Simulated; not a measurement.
# Sm2Ni2Al8, r2SCAN: a self-consistent calculation at fixed positions

Program: an electronic-structure code (development build), plane waves with its own PAW datasets. The cell is a slab in vacuum. It was generated, and needn't be a real material.

## Input

Lengths are in Å, energies in eV and positions fractional. Keys for the starting density, mixing and convergence are left out.

```yaml
crystal:
  lattice:
    - [4.254378, 0.0, 0.0]
    - [-1.728904, -10.097079, 0.0]
    - [0.0, 0.0, 21.36899482]
  atoms:
    - { symbol: Sm, position: [0.414943, 0.806434, 0.39777257] }
    - { symbol: Sm, position: [0.642082, 0.28885, 0.41117201] }
    - { symbol: Ni, position: [0.806903, 0.614998, 0.47434916] }
    - { symbol: Ni, position: [0.444465, 0.876791, 0.57645264] }
    - { symbol: Al, position: [0.348108, 0.650821, 0.54216978] }
    - { symbol: Al, position: [0.018922, 0.997385, 0.60222743] }
    - { symbol: Al, position: [0.907469, 0.838734, 0.51072948] }
    - { symbol: Al, position: [0.2619, 0.496034, 0.45264297] }
    - { symbol: Al, position: [0.743439, 0.442662, 0.54825816] }
    - { symbol: Al, position: [0.527597, 0.039946, 0.50348665] }
    - { symbol: Al, position: [0.017382, 0.051912, 0.40594558] }
    - { symbol: Al, position: [0.134115, 0.24458, 0.52641957] }
kpoints:
  mp_grid: { grid: [4, 2, 1], shift: [0.0, 0.0, 0.0] }
magnetization:
  spin_polarized: false
scf:
  occupations: { method: fermi_dirac }
hamiltonian:
  pseudopotentials: { kind: paw }
  xc: r2scan
efield:
  axis: 3
  dipole_correction: true
basis:
  ecutwfc: 500
```

## Result

- Free energy: -32517.8307 eV per cell, -2709.8192 eV per atom (its zero depends on the PAW datasets)
- Energy extrapolated to zero smearing: -32517.5980 eV per cell
- Valence electrons: 92
- k-points at the start of the run: 6
- Spin: not polarised

Electrons near each atom are the smooth valence density's integral over a sphere (radii in Å: Sm 1.40, Ni 1.38, Al 1.40). The spheres may overlap, only waves up to 11 Å⁻¹ are summed, and the values aren't ionic charges.

| Atom | Electrons |
|---|---|
| Sm 1 | 13.66 |
| Sm 2 | 13.69 |
| Ni 3 | 17.82 |
| Ni 4 | 17.76 |
| Al 5 | 2.11 |
| Al 6 | 1.92 |
| Al 7 | 2.21 |
| Al 8 | 2.17 |
| Al 9 | 1.88 |
| Al 10 | 2.07 |
| Al 11 | 1.86 |
| Al 12 | 1.82 |

Long-wave Fourier components of the smooth valence density, as its integral over the cell times exp(-iG·r), in electrons:

| h k l | d, Å | Re | Im |
|---|---|---|---|
| 0 0 1 | 21.369 | -81.3 | -10.7 |
| 0 0 2 | 10.684 | 53.9 | 16.3 |
| 0 1 0 | 10.097 | 3.49 | 22.6 |
| 0 1 1 | 9.129 | -4.66 | -14.0 |
| 0 1 -1 | 9.129 | 2.64 | -27.1 |
| 0 1 2 | 7.339 | 1.48 | 2.91 |
| 0 1 -2 | 7.339 | -11.7 | 27.5 |
| 0 0 3 | 7.123 | -20.9 | -15.1 |
| 0 1 3 | 5.820 | 3.85 | 7.68 |
| 0 1 -3 | 5.820 | 20.1 | -24.8 |
| 0 0 4 | 5.342 | -6.53 | 8.86 |
| 0 2 0 | 5.048 | -13.2 | 13.0 |
| 0 2 1 | 4.913 | 7.56 | 1.37 |
| 0 2 -1 | 4.913 | 13.4 | -19.4 |

This state isn't known to be the ground state.
